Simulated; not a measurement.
# InRb2I5, r2SCAN: a self-consistent calculation at fixed positions

Program: an electronic-structure code (development build), plane waves with its own PAW datasets. The cell is a crystal's, with a point defect. It was generated, and needn't be a real material.

## Input

Lengths are in Å, energies in eV and positions fractional. Keys for the starting density, mixing and convergence are left out.

```yaml
crystal:
  lattice:
    - [-0.011419, 5.70454, 5.659671]
    - [5.836607, -0.037225, 5.685477]
    - [5.787261, 5.680999, 0.012122]
  atoms:
    - { symbol: In, position: [0.995817, 0.988721, 0.013821] }
    - { symbol: Rb, position: [0.2536, 0.248471, 0.245205] }
    - { symbol: Rb, position: [0.749088, 0.743687, 0.757631] }
    - { symbol: I, position: [0.75009, 0.241499, 0.242491] }
    - { symbol: I, position: [0.255319, 0.752431, 0.229622] }
    - { symbol: I, position: [0.247524, 0.755894, 0.747972] }
    - { symbol: I, position: [0.242691, 0.253471, 0.751766] }
    - { symbol: I, position: [0.753593, 0.754765, 0.247208] }
kpoints:
  mp_grid: { grid: [3, 3, 3], shift: [0.0, 0.5, 0.0] }
magnetization:
  spin_polarized: false
scf:
  occupations: { method: cold, width: 0.0416 }
  lower_state_search: "off"
hamiltonian:
  pseudopotentials: { kind: paw }
  xc: r2scan
basis:
  ecutwfc: 500
```

## Result

- Free energy: -49816.6910 eV per cell, -6227.0864 eV per atom (its zero depends on the PAW datasets)
- Energy extrapolated to zero smearing: -49816.6910 eV per cell
- Valence electrons: 116
- k-points at the start of the run: 14
- Spin: not polarised

Electrons near each atom are the smooth valence density's integral over a sphere (radii in Å: In 1.40, Rb 1.40, I 1.40). The spheres may overlap, only waves up to 11 Å⁻¹ are summed, and the values aren't ionic charges.

| Atom | Electrons |
|---|---|
| In 1 | 11.41 |
| Rb 2 | 7.43 |
| Rb 3 | 7.43 |
| I 4 | 15.13 |
| I 5 | 15.17 |
| I 6 | 15.12 |
| I 7 | 15.11 |
| I 8 | 15.15 |

Long-wave Fourier components of the smooth valence density, as its integral over the cell times exp(-iG·r), in electrons:

| h k l | d, Å | Re | Im |
|---|---|---|---|
| 0 1 0 | 6.660 | 12.7 | 16.1 |
| 1 0 0 | 6.620 | 11.8 | -15.0 |
| 1 1 1 | 6.603 | 14.6 | -15.1 |
| 0 0 1 | 6.585 | 14.6 | -16.0 |
| 0 1 1 | 5.817 | 11.4 | -0.52 |
| 1 0 1 | 5.711 | 40.7 | -0.28 |
| 1 1 0 | 5.666 | 11.3 | 0.98 |
| 1 -1 0 | 4.097 | 7.82 | 0.33 |
| 1 2 1 | 4.072 | -17.3 | 1.49 |
| 1 1 2 | 4.054 | 8.15 | -5.48 |
| 1 0 -1 | 4.046 | -17.5 | -0.60 |
| 0 1 -1 | 4.027 | 7.73 | 3.88 |
| 2 1 1 | 4.018 | 7.72 | 0.99 |
| 0 2 1 | 3.511 | 4.59 | 11.7 |

This state isn't known to be the ground state.
